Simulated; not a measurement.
# Al2HgSe4, PBE: a self-consistent calculation at fixed positions

Program: an electronic-structure code (development build), plane waves with its own PAW datasets. The cell is strained, with displaced atoms. It was generated, and needn't be a real material.

## Input

Lengths are in Å, energies in eV and positions fractional. Keys for the starting density, mixing and convergence are left out.

```yaml
crystal:
  lattice:
    - [0.004728, 5.592659, 0.003668]
    - [5.619575, 0.004728, -0.011445]
    - [2.822919, 2.795243, -5.295127]
  atoms:
    - { symbol: Al, position: [0.75, 0.246517, 0.49805] }
    - { symbol: Hg, position: [0.957056, 0.026696, 0.968584] }
    - { symbol: Se, position: [0.40252, 0.374118, 0.726486] }
    - { symbol: Se, position: [0.564241, 0.166416, 0.282433] }
    - { symbol: Se, position: [0.933147, 0.872959, 0.700304] }
    - { symbol: Se, position: [0.134429, 0.616002, 0.277727] }
    - { symbol: Al, position: [0.508177, 0.470377, 0.962534] }
kpoints:
  mp_grid: { grid: [4, 4, 4], shift: [0.5, 0.0, 0.0] }
magnetization:
  spin_polarized: false
scf:
  occupations: { method: fermi_dirac }
  lower_state_search: "off"
hamiltonian:
  pseudopotentials: { kind: paw }
  xc: pbe
basis:
  ecutwfc: 420
```

## Result

- Free energy: -36767.5191 eV per cell, -5252.5027 eV per atom (its zero depends on the PAW datasets)
- Energy extrapolated to zero smearing: -36767.5191 eV per cell
- Valence electrons: 90
- k-points at the start of the run: 32
- Spin: not polarised

Electrons near each atom are the smooth valence density's integral over a sphere (radii in Å: Al 1.40, Hg 1.40, Se 1.40). The spheres may overlap, only waves up to 11 Å⁻¹ are summed, and the values aren't ionic charges.

| Atom | Electrons |
|---|---|
| Al 1 | 2.49 |
| Hg 2 | 18.73 |
| Se 3 | 15.39 |
| Se 4 | 15.27 |
| Se 5 | 15.20 |
| Se 6 | 15.01 |
| Al 7 | 2.46 |

Long-wave Fourier components of the smooth valence density, as its integral over the cell times exp(-iG·r), in electrons:

| h k l | d, Å | Re | Im |
|---|---|---|---|
| 0 0 1 | 5.291 | 4.92 | 3.23 |
| 0 1 1 | 4.972 | 11.7 | 3.59 |
| 0 1 0 | 4.955 | 11.3 | -7.18 |
| 1 0 0 | 4.947 | 12.2 | -1.13 |
| 1 0 1 | 4.942 | 9.64 | 9.92 |
| 1 1 1 | 3.967 | 14.0 | 2.33 |
| 1 -1 0 | 3.961 | 15.0 | -6.89 |
| 1 1 2 | 3.177 | 9.94 | -37.1 |
| 1 -1 -1 | 3.177 | 12.1 | -35.5 |
| 1 1 0 | 3.171 | 18.6 | 45.7 |
| 1 -1 1 | 3.165 | 11.1 | 51.3 |
| 0 1 2 | 2.993 | 19.2 | 2.32 |
| 1 0 -1 | 2.985 | 12.8 | -2.56 |
| 0 1 -1 | 2.982 | 12.1 | -6.96 |

This state isn't known to be the ground state.
